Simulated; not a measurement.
# O4Re2Fe2, r2SCAN +U: a self-consistent calculation at fixed positions

Program: an electronic-structure code (development build), plane waves with its own PAW datasets. The cell is a known structure type with other elements put in, at an estimated volume. It was generated, and needn't be a real material.

## Input

Lengths are in Å, energies in eV and positions fractional. Keys for the starting density, mixing and convergence are left out.

```yaml
crystal:
  lattice:
    - [3.03384606, 0.0, 0.0]
    - [-1.51692303, 2.6273906, 0.0]
    - [0.0, 0.0, 11.44464768]
  atoms:
    - { symbol: O, position: [0.3333, 0.6667, 0.0892] }
    - { symbol: O, position: [0.6666, 0.3333, 0.5892] }
    - { symbol: O, position: [0.3333, 0.6667, 0.4108] }
    - { symbol: O, position: [0.6667, 0.3334, 0.9108] }
    - { symbol: Re, position: [0.3333, 0.6667, 0.25], spin: 2.0 }
    - { symbol: Re, position: [0.6666, 0.3333, 0.75], spin: -2.0 }
    - { symbol: Fe, position: [0.0, 0.0, 0.0], spin: 4.0 }
    - { symbol: Fe, position: [0.0, 0.0, 0.5], spin: -4.0 }
kpoints:
  mp_grid: { grid: [7, 7, 2], shift: [0.0, 0.0, 0.0] }
magnetization:
  spin_polarized: true
scf:
  occupations: { method: fermi_dirac, width: 0.0742 }
hamiltonian:
  pseudopotentials: { kind: paw }
  xc: r2scan
  hubbard:
    projectors: all-electron-ortho-atomic
    sites: [{ species: Fe, l: d, u_eff: 3.99 }]
basis:
  ecutwfc: 500
```

## Result

- Free energy: -33002.0050 eV per cell, -4125.2506 eV per atom (its zero depends on the PAW datasets)
- Energy extrapolated to zero smearing: -33001.9712 eV per cell
- Valence electrons: 86
- k-points at the start of the run: 50
- Spin: collinear
- Total spin moment of the cell: about 0.0 μB

Electrons near each atom are the smooth valence density's integral over a sphere (radii in Å: O 0.95, Re 1.40, Fe 1.40). The spheres may overlap, only waves up to 11 Å⁻¹ are summed, and the values aren't ionic charges. The spin moments are the program's own, from other spheres that don't overlap.

| Atom | Electrons | Spin moment, μB |
|---|---|---|
| O 1 | 5.91 | 0.07 |
| O 2 | 5.91 | -0.07 |
| O 3 | 5.91 | 0.03 |
| O 4 | 5.91 | -0.03 |
| Re 5 | 14.05 | 0.40 |
| Re 6 | 14.05 | -0.40 |
| Fe 7 | 15.92 | 3.37 |
| Fe 8 | 15.92 | -3.37 |

Long-wave Fourier components of the smooth valence density, as its integral over the cell times exp(-iG·r), in electrons:

| h k l | d, Å | Re | Im |
|---|---|---|---|
| 0 0 2 | 5.722 | 13.2 | 0.00 |
| 0 0 4 | 2.861 | 27.3 | 0.01 |
| 0 1 0 | 2.627 | 5.91 | 0.00 |
| 1 0 0 | 2.627 | 5.85 | 0.00 |
| 1 -1 0 | 2.627 | 5.90 | -0.01 |
| 0 1 1 | 2.561 | 18.7 | 0.00 |
| 0 1 -1 | 2.561 | -18.9 | 0.00 |
| 1 0 1 | 2.561 | -18.8 | 0.00 |
| 1 0 -1 | 2.561 | 18.9 | 0.01 |
| 1 -1 1 | 2.561 | 18.9 | 0.00 |
| 1 -1 -1 | 2.561 | -18.7 | -0.01 |
| 0 1 2 | 2.388 | 22.5 | -0.01 |
| 0 1 -2 | 2.388 | 22.3 | 0.01 |
| 1 0 2 | 2.388 | 22.3 | 0.00 |

This state isn't known to be the ground state.
